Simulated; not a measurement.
# Ni4H4Sn4Ce4, PBE: a self-consistent calculation at fixed positions

Program: an electronic-structure code (development build), plane waves with its own PAW datasets. The cell matches entry 1533267 of the Crystallography Open Database, at 1.041 times its volume per atom.

## Input

Lengths are in Å, energies in eV and positions fractional. Keys for the starting density, mixing and convergence are left out.

```yaml
crystal:
  lattice:
    - [7.336547, 0.0, 0.0]
    - [0.0, 8.560994, 0.0]
    - [0.0, 0.0, 4.45788]
  atoms:
    - { symbol: Ni, position: [0.7868, 0.8999, 0.233] }
    - { symbol: Ni, position: [0.2132, 0.1001, 0.733] }
    - { symbol: Ni, position: [0.7132, 0.3999, 0.733] }
    - { symbol: Ni, position: [0.2868, 0.6001, 0.233] }
    - { symbol: H, position: [0.4325, 0.0757, 0.768] }
    - { symbol: H, position: [0.5675, 0.9243, 0.268] }
    - { symbol: H, position: [0.0675, 0.5757, 0.268] }
    - { symbol: H, position: [0.9325, 0.4243, 0.768] }
    - { symbol: Sn, position: [0.6729, 0.5753, 0.259] }
    - { symbol: Sn, position: [0.3271, 0.4247, 0.759] }
    - { symbol: Sn, position: [0.8271, 0.0753, 0.759] }
    - { symbol: Sn, position: [0.1729, 0.9247, 0.259] }
    - { symbol: Ce, position: [0.01, 0.3063, 0.211] }
    - { symbol: Ce, position: [0.99, 0.6937, 0.711] }
    - { symbol: Ce, position: [0.49, 0.8063, 0.711] }
    - { symbol: Ce, position: [0.51, 0.1937, 0.211] }
kpoints:
  mp_grid: { grid: [3, 2, 4], shift: [0.5, 0.0, 0.0] }
magnetization:
  spin_polarized: false
scf:
  occupations: { method: fermi_dirac }
  lower_state_search: "off"
hamiltonian:
  pseudopotentials: { kind: paw }
  xc: pbe
basis:
  ecutwfc: 420
```

## Result

- Free energy: -73830.1516 eV per cell, -4614.3845 eV per atom (its zero depends on the PAW datasets)
- Energy extrapolated to zero smearing: -73829.6811 eV per cell
- Valence electrons: 180
- k-points at the start of the run: 12
- Spin: not polarised

Electrons near each atom are the smooth valence density's integral over a sphere (radii in Å: Ni 1.38, H 0.66, Sn 1.40, Ce 1.40). The spheres may overlap, only waves up to 11 Å⁻¹ are summed, and the values aren't ionic charges.

| Atom | Electrons |
|---|---|
| Ni 1 | 17.64 |
| Ni 2 | 17.64 |
| Ni 3 | 17.64 |
| Ni 4 | 17.64 |
| H 5 | 0.69 |
| H 6 | 0.69 |
| H 7 | 0.69 |
| H 8 | 0.69 |
| Sn 9 | 12.33 |
| Sn 10 | 12.33 |
| Sn 11 | 12.33 |
| Sn 12 | 12.33 |
| Ce 13 | 9.33 |
| Ce 14 | 9.33 |
| Ce 15 | 9.33 |
| Ce 16 | 9.33 |

Long-wave Fourier components of the smooth valence density, as its integral over the cell times exp(-iG·r), in electrons:

| h k l | d, Å | Re | Im |
|---|---|---|---|
| 1 1 0 | 5.571 | 16.5 | 0.00 |
| 1 -1 0 | 5.571 | 16.5 | 0.00 |
| 0 2 0 | 4.280 | 23.6 | 0.00 |
| 0 1 1 | 3.954 | 31.1 | -3.55 |
| 0 1 -1 | 3.954 | -31.1 | -3.55 |
| 1 2 0 | 3.697 | -27.7 | 0.00 |
| 1 -2 0 | 3.697 | 27.7 | 0.00 |
| 2 0 0 | 3.668 | -48.5 | 0.00 |
| 1 1 1 | 3.481 | 18.2 | 6.52 |
| 1 1 -1 | 3.481 | -18.2 | 6.52 |
| 1 -1 1 | 3.481 | 18.2 | 6.52 |
| 1 -1 -1 | 3.481 | -18.2 | 6.52 |
| 2 1 0 | 3.372 | -3.14 | 0.00 |
| 2 -1 0 | 3.372 | 3.14 | 0.00 |

This state isn't known to be the ground state.
